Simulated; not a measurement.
# O8Nb2La2, r2SCAN: a self-consistent calculation at fixed positions

Program: an electronic-structure code (development build), plane waves with its own PAW datasets. The cell is a known structure type with other elements put in, at an estimated volume. It was generated, and needn't be a real material.

## Input

Lengths are in Å, energies in eV and positions fractional. Keys for the starting density, mixing and convergence are left out.

```yaml
crystal:
  lattice:
    - [-0.41508182, 0.0, 5.18385611]
    - [5.52967611, 0.0, 0.0]
    - [2.55729714, 5.70131428, 2.59192806]
  atoms:
    - { symbol: O, position: [0.0123, 0.2075, 0.0646] }
    - { symbol: O, position: [0.4231, 0.7279, 0.0646] }
    - { symbol: O, position: [0.9877, 0.7925, 0.9354] }
    - { symbol: O, position: [0.5769, 0.2721, 0.9354] }
    - { symbol: O, position: [0.2838, 0.9447, 0.4136] }
    - { symbol: O, position: [0.8026, 0.6417, 0.4136] }
    - { symbol: O, position: [0.7162, 0.0553, 0.5864] }
    - { symbol: O, position: [0.1974, 0.3583, 0.5864] }
    - { symbol: Nb, position: [0.1461, 0.8961, 0.2078] }
    - { symbol: Nb, position: [0.8539, 0.1039, 0.7922] }
    - { symbol: La, position: [0.6207, 0.3707, 0.2586] }
    - { symbol: La, position: [0.3793, 0.6293, 0.7414] }
kpoints:
  mp_grid: { grid: [4, 4, 3], shift: [0.5, 0.5, 0.0] }
magnetization:
  spin_polarized: false
scf:
  occupations: { method: fermi_dirac }
  lower_state_search: "off"
hamiltonian:
  pseudopotentials: { kind: paw }
  xc: r2scan
basis:
  ecutwfc: 500
```

## Result

- Free energy: -26225.4472 eV per cell, -2185.4539 eV per atom (its zero depends on the PAW datasets)
- Energy extrapolated to zero smearing: -26225.4472 eV per cell
- Valence electrons: 96
- k-points at the start of the run: 24
- Spin: not polarised

Electrons near each atom are the smooth valence density's integral over a sphere (radii in Å: O 0.95, Nb 1.40, La 1.40). The spheres may overlap, only waves up to 11 Å⁻¹ are summed, and the values aren't ionic charges.

| Atom | Electrons |
|---|---|
| O 1 | 5.78 |
| O 2 | 5.78 |
| O 3 | 5.78 |
| O 4 | 5.78 |
| O 5 | 5.79 |
| O 6 | 5.79 |
| O 7 | 5.79 |
| O 8 | 5.79 |
| Nb 9 | 12.06 |
| Nb 10 | 12.06 |
| La 11 | 8.21 |
| La 12 | 8.21 |

Long-wave Fourier components of the smooth valence density, as its integral over the cell times exp(-iG·r), in electrons:

| h k l | d, Å | Re | Im |
|---|---|---|---|
| 0 0 1 | 5.701 | 5.92 | 0.00 |
| 0 1 0 | 4.963 | 10.3 | 0.00 |
| 0 1 1 | 4.963 | 10.3 | 0.00 |
| 1 0 0 | 4.719 | 3.84 | 0.00 |
| 1 0 1 | 4.719 | -3.84 | 0.00 |
| 1 -1 1 | 3.239 | -24.1 | 0.00 |
| 1 -1 -1 | 3.239 | 24.1 | 0.00 |
| 0 1 2 | 3.129 | -5.61 | 0.00 |
| 0 1 -1 | 3.129 | -5.61 | 0.00 |
| 1 0 2 | 3.065 | -9.15 | 0.00 |
| 1 0 -1 | 3.065 | 9.15 | 0.00 |
| 1 1 2 | 3.065 | -21.1 | 0.00 |
| 1 1 0 | 3.065 | 21.1 | 0.00 |
| 0 0 2 | 2.851 | 2.10 | 0.00 |

This state isn't known to be the ground state.
